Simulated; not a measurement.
# Rb2PbCl6, r2SCAN: a self-consistent calculation at fixed positions

Program: an electronic-structure code (development build), plane waves with its own PAW datasets. The cell is strained, with displaced atoms. It was generated, and needn't be a real material.

## Input

Lengths are in Å, energies in eV and positions fractional. Keys for the starting density, mixing and convergence are left out.

```yaml
crystal:
  lattice:
    - [0.050557, 5.023806, 5.250995]
    - [5.065019, 0.003681, 5.297871]
    - [5.08849, 5.094153, -0.01979]
  atoms:
    - { symbol: Rb, position: [0.270801, 0.259196, 0.248723] }
    - { symbol: Rb, position: [0.774025, 0.737569, 0.742997] }
    - { symbol: Pb, position: [0.002316, 0.978064, 0.022428] }
    - { symbol: Cl, position: [0.755377, 0.198119, 0.270003] }
    - { symbol: Cl, position: [0.249337, 0.765836, 0.220133] }
    - { symbol: Cl, position: [0.233627, 0.759012, 0.768269] }
    - { symbol: Cl, position: [0.760502, 0.233506, 0.776909] }
    - { symbol: Cl, position: [0.238284, 0.242931, 0.753881] }
    - { symbol: Cl, position: [0.778647, 0.7467, 0.240246] }
kpoints:
  mp_grid: { grid: [3, 3, 3], shift: [0.5, 0.0, 0.0] }
magnetization:
  spin_polarized: false
scf:
  occupations: { method: fermi_dirac, width: 0.0506 }
  lower_state_search: "off"
hamiltonian:
  pseudopotentials: { kind: paw }
  xc: r2scan
basis:
  ecutwfc: 500
```

## Result

- Free energy: -24991.0717 eV per cell, -2776.7857 eV per atom (its zero depends on the PAW datasets)
- Energy extrapolated to zero smearing: -24991.0717 eV per cell
- Valence electrons: 74
- k-points at the start of the run: 14
- Spin: not polarised

Electrons near each atom are the smooth valence density's integral over a sphere (radii in Å: Rb 1.40, Pb 1.40, Cl 1.28). The spheres may overlap, only waves up to 11 Å⁻¹ are summed, and the values aren't ionic charges.

| Atom | Electrons |
|---|---|
| Rb 1 | 7.44 |
| Rb 2 | 7.44 |
| Pb 3 | 12.28 |
| Cl 4 | 6.28 |
| Cl 5 | 6.34 |
| Cl 6 | 6.27 |
| Cl 7 | 6.24 |
| Cl 8 | 6.21 |
| Cl 9 | 6.28 |

Long-wave Fourier components of the smooth valence density, as the integral over the cell of the density times exp(-iG·r), in electrons:

| h k l | d, Å | Re | Im |
|---|---|---|---|
| 0 0 1 | 5.965 | 13.6 | -1.44 |
| 1 1 1 | 5.936 | 16.3 | -0.25 |
| 0 1 0 | 5.926 | 13.9 | 1.77 |
| 1 0 0 | 5.856 | 14.2 | -0.26 |
| 1 1 0 | 5.284 | 8.71 | 4.89 |
| 1 0 1 | 5.056 | 8.93 | -1.26 |
| 0 1 1 | 5.051 | 8.98 | 0.03 |
| 0 1 -1 | 3.677 | 9.69 | 4.40 |
| 1 2 1 | 3.661 | 10.5 | -1.89 |
| 1 0 -1 | 3.641 | 9.99 | -1.69 |
| 2 1 1 | 3.630 | 10.0 | -1.13 |
| 1 1 2 | 3.600 | 10.3 | -1.32 |
| 1 -1 0 | 3.547 | 10.0 | -2.43 |
| 1 2 0 | 3.171 | 11.0 | 2.57 |

This state isn't known to be the ground state.
